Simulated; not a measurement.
# Cl8Na6Mn, r2SCAN: a self-consistent calculation at fixed positions

Program: an electronic-structure code (development build), plane waves with its own PAW datasets. The cell is strained, with displaced atoms. It was generated, and needn't be a real material.

## Input

Lengths are in Å, energies in eV and positions fractional. Keys for the starting density, mixing and convergence are left out.

```yaml
crystal:
  lattice:
    - [0.132164, 5.448649, 5.645435]
    - [5.666946, 0.183604, 5.593995]
    - [5.767587, 5.497849, 0.082963]
  atoms:
    - { symbol: Cl, position: [0.243372, 0.250933, 0.248911] }
    - { symbol: Cl, position: [0.756087, 0.752292, 0.754183] }
    - { symbol: Na, position: [0.519397, 0.993304, 0.990269] }
    - { symbol: Na, position: [0.497193, 0.991323, 0.513961] }
    - { symbol: Na, position: [0.000124, 0.500936, 0.50082] }
    - { symbol: Na, position: [0.007519, 0.501509, 0.985486] }
    - { symbol: Na, position: [0.508608, 0.509448, 0.978758] }
    - { symbol: Na, position: [0.996216, 0.018775, 0.49709] }
    - { symbol: Cl, position: [0.804281, 0.221324, 0.216455] }
    - { symbol: Cl, position: [0.214219, 0.779989, 0.228479] }
    - { symbol: Cl, position: [0.228621, 0.799985, 0.755556] }
    - { symbol: Cl, position: [0.776576, 0.226087, 0.775365] }
    - { symbol: Cl, position: [0.227611, 0.238119, 0.761649] }
    - { symbol: Cl, position: [0.774124, 0.761451, 0.233715] }
    - { symbol: Mn, position: [0.016537, 0.991266, 0.974141] }
kpoints:
  mp_grid: { grid: [3, 3, 3], shift: [0.5, 0.0, 0.0] }
magnetization:
  spin_polarized: false
scf:
  occupations: { method: methfessel_paxton, width: 0.011 }
  lower_state_search: "off"
hamiltonian:
  pseudopotentials: { kind: paw }
  xc: r2scan
basis:
  ecutwfc: 500
```

## Result

- Free energy: -21529.6105 eV per cell, -1435.3074 eV per atom (its zero depends on the PAW datasets)
- Energy extrapolated to zero smearing: -21529.6102 eV per cell
- Valence electrons: 125
- k-points at the start of the run: 14
- Spin: not polarised

Electrons near each atom are the smooth valence density's integral over a sphere (radii in Å: Cl 1.28, Na 1.40, Mn 1.40). The spheres may overlap, only waves up to 11 Å⁻¹ are summed, and the values aren't ionic charges.

| Atom | Electrons |
|---|---|
| Cl 1 | 6.27 |
| Cl 2 | 6.29 |
| Na 3 | 8.27 |
| Na 4 | 8.29 |
| Na 5 | 8.31 |
| Na 6 | 8.31 |
| Na 7 | 8.25 |
| Na 8 | 8.33 |
| Cl 9 | 6.25 |
| Cl 10 | 6.25 |
| Cl 11 | 6.32 |
| Cl 12 | 6.29 |
| Cl 13 | 6.26 |
| Cl 14 | 6.25 |
| Mn 15 | 14.18 |

Long-wave Fourier components of the smooth valence density, as its integral over the cell times exp(-iG·r), in electrons:

| h k l | d, Å | Re | Im |
|---|---|---|---|
| 1 1 1 | 6.544 | 18.1 | 1.79 |
| 0 0 1 | 6.413 | 17.8 | 5.08 |
| 1 0 0 | 6.339 | 21.0 | -0.54 |
| 0 1 0 | 6.256 | 19.3 | 0.89 |
| 0 1 1 | 5.647 | -2.24 | 3.25 |
| 1 1 0 | 5.577 | -2.75 | -3.47 |
| 1 0 1 | 5.377 | -2.15 | -0.03 |
| 1 1 2 | 3.979 | -2.40 | 3.67 |
| 1 2 1 | 3.978 | -1.84 | 4.90 |
| 1 0 -1 | 3.959 | -2.00 | 1.67 |
| 2 1 1 | 3.919 | -2.01 | -2.50 |
| 0 1 -1 | 3.825 | -2.13 | -0.58 |
| 1 -1 0 | 3.815 | -1.18 | 0.84 |
| 1 2 2 | 3.440 | 9.30 | 2.38 |

This state isn't known to be the ground state.
